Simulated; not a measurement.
# C4Se6, r2SCAN: a self-consistent calculation at fixed positions

Program: an electronic-structure code (development build), plane waves with its own PAW datasets. The cell is a known structure type with other elements put in, then strained and with its atoms displaced. It was generated, and needn't be a real material.

## Input

Lengths are in Å, energies in eV and positions fractional. Keys for the starting density, mixing and convergence are left out.

```yaml
crystal:
  lattice:
    - [6.14075, -0.045334, -0.017451]
    - [-3.109636, 5.340625, 0.008495]
    - [-3.099545, 1.795074, 5.526919]
  atoms:
    - { symbol: C, position: [0.305489, 0.681855, 0.967411] }
    - { symbol: C, position: [0.666802, 0.317275, 0.997043] }
    - { symbol: C, position: [0.983989, 0.014515, 0.98656] }
    - { symbol: Se, position: [0.582271, 0.75702, 0.745733] }
    - { symbol: Se, position: [0.223989, 0.089005, 0.741962] }
    - { symbol: Se, position: [0.908738, 0.407882, 0.762734] }
    - { symbol: Se, position: [0.409856, 0.252778, 0.254375] }
    - { symbol: Se, position: [0.775614, 0.920819, 0.253545] }
    - { symbol: Se, position: [0.070877, 0.588998, 0.215084] }
    - { symbol: C, position: [0.48519, 0.494758, 0.493702] }
kpoints:
  mp_grid: { grid: [4, 4, 3], shift: [0.0, 0.5, 0.5] }
magnetization:
  spin_polarized: false
scf:
  occupations: { method: fermi_dirac, width: 0.0138 }
  lower_state_search: "off"
hamiltonian:
  pseudopotentials: { kind: paw }
  xc: r2scan
basis:
  ecutwfc: 500
```

## Result

- Free energy: -33855.2004 eV per cell, -3385.5200 eV per atom (its zero depends on the PAW datasets)
- Energy extrapolated to zero smearing: -33855.1973 eV per cell
- Valence electrons: 112
- k-points at the start of the run: 24
- Spin: not polarised

Electrons near each atom are the smooth valence density's integral over a sphere (radii in Å: C 1.06, Se 1.40). The spheres may overlap, only waves up to 11 Å⁻¹ are summed, and the values aren't ionic charges.

| Atom | Electrons |
|---|---|
| C 1 | 3.18 |
| C 2 | 3.17 |
| C 3 | 3.24 |
| Se 4 | 14.73 |
| Se 5 | 14.73 |
| Se 6 | 14.82 |
| Se 7 | 14.72 |
| Se 8 | 14.72 |
| Se 9 | 14.77 |
| C 10 | 3.14 |

Long-wave Fourier components of the smooth valence density, as its integral over the cell times exp(-iG·r), in electrons:

| h k l | d, Å | Re | Im |
|---|---|---|---|
| 0 0 1 | 5.518 | 8.87 | 1.08 |
| 1 -1 -1 | 5.100 | -4.63 | 1.33 |
| 0 1 0 | 5.063 | -1.70 | -1.36 |
| 1 0 0 | 5.026 | 2.05 | 0.74 |
| 1 -1 0 | 4.484 | 5.84 | 0.28 |
| 0 1 1 | 4.474 | -0.20 | 1.32 |
| 1 0 -1 | 4.464 | 7.10 | 0.89 |
| 1 -1 -2 | 3.282 | -1.32 | -2.31 |
| 0 1 -1 | 3.266 | -1.21 | 0.49 |
| 1 0 1 | 3.250 | 6.20 | -0.59 |
| 1 -2 -1 | 3.090 | -20.8 | -0.83 |
| 2 -1 -1 | 3.070 | -29.4 | -0.75 |
| 1 1 0 | 3.051 | -20.7 | 0.23 |
| 1 0 -2 | 2.812 | -1.28 | 1.70 |

This state isn't known to be the ground state.
